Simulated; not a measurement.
# Li2La2O6, a composed functional: a self-consistent calculation at fixed positions

Program: an electronic-structure code (development build), plane waves with its own PAW datasets. The cell is a known structure type with other elements put in, at an estimated volume. It was generated, and needn't be a real material.

## Input

Lengths are in Å, energies in eV and positions fractional. Keys for the starting density, mixing and convergence are left out.

```yaml
crystal:
  lattice:
    - [2.838492, 4.916408, 0.0]
    - [-2.838492, 4.916408, 0.0]
    - [0.0, -3.277605, 5.060524]
  atoms:
    - { symbol: Li, position: [0.2808, 0.2808, 0.8424] }
    - { symbol: Li, position: [0.7808, 0.7808, 0.3424] }
    - { symbol: La, position: [0.0009, 0.0009, 0.0027] }
    - { symbol: La, position: [0.5009, 0.5009, 0.5027] }
    - { symbol: O, position: [0.11927, 0.3637, 0.2094] }
    - { symbol: O, position: [0.72643, 0.11927, 0.2094] }
    - { symbol: O, position: [0.3637, 0.72643, 0.2094] }
    - { symbol: O, position: [0.22643, 0.8637, 0.7094] }
    - { symbol: O, position: [0.8637, 0.61927, 0.7094] }
    - { symbol: O, position: [0.61927, 0.22643, 0.7094] }
kpoints:
  mp_grid: { grid: [2, 2, 2], shift: [0, 0, 0] }
magnetization:
  spin_polarized: false
scf:
  occupations: { method: fermi_dirac }
hamiltonian:
  pseudopotentials: { kind: paw }
  xc: { preset: r2scan0, exx: 0.288 }
basis:
  ecutwfc: 500
```

## Result

The hybrid ran on the mesh above. Its free energy and density were then corrected to a 4×4×4 mesh, by adding the change that an r2SCAN run showed between the two meshes.

- Free energy: -16346.5684 eV per cell, -1634.6568 eV per atom (its zero depends on the PAW datasets)
- Valence electrons: 64
- k-points at the start of the run: 4
- Spin: not polarised

Electrons near each atom are the smooth valence density's integral over a sphere (radii in Å: Li 1.40, La 1.40, O 0.95). The spheres may overlap, only waves up to 11 Å⁻¹ are summed, and the values aren't ionic charges.

| Atom | Electrons |
|---|---|
| Li 1 | 2.58 |
| Li 2 | 2.58 |
| La 3 | 8.67 |
| La 4 | 8.67 |
| O 5 | 5.64 |
| O 6 | 5.64 |
| O 7 | 5.64 |
| O 8 | 5.64 |
| O 9 | 5.64 |
| O 10 | 5.64 |

Long-wave Fourier components of the smooth valence density, as its integral over the cell times exp(-iG·r), in electrons:

| h k l | d, Å | Re | Im |
|---|---|---|---|
| 1 1 0 | 4.127 | 12.6 | 3.35 |
| 0 1 -1 | 4.127 | 12.6 | -3.35 |
| 1 0 -1 | 4.127 | 12.6 | -3.35 |
| 1 1 -2 | 3.004 | 6.46 | 3.18 |
| 0 1 1 | 3.004 | 6.46 | -3.18 |
| 1 0 1 | 3.004 | 6.46 | -3.18 |
| 2 1 -1 | 2.838 | -1.35 | 0.00 |
| 1 2 -1 | 2.838 | -1.35 | 0.00 |
| 1 -1 0 | 2.838 | -1.35 | 0.00 |
| 0 0 2 | 2.530 | -16.3 | -8.63 |
| 1 2 0 | 2.476 | 17.9 | 4.64 |
| 1 2 -2 | 2.476 | -17.9 | 4.64 |
| 1 -1 1 | 2.476 | 17.9 | 4.64 |
| 1 -1 -1 | 2.476 | -17.9 | 4.64 |

This state isn't known to be the ground state.
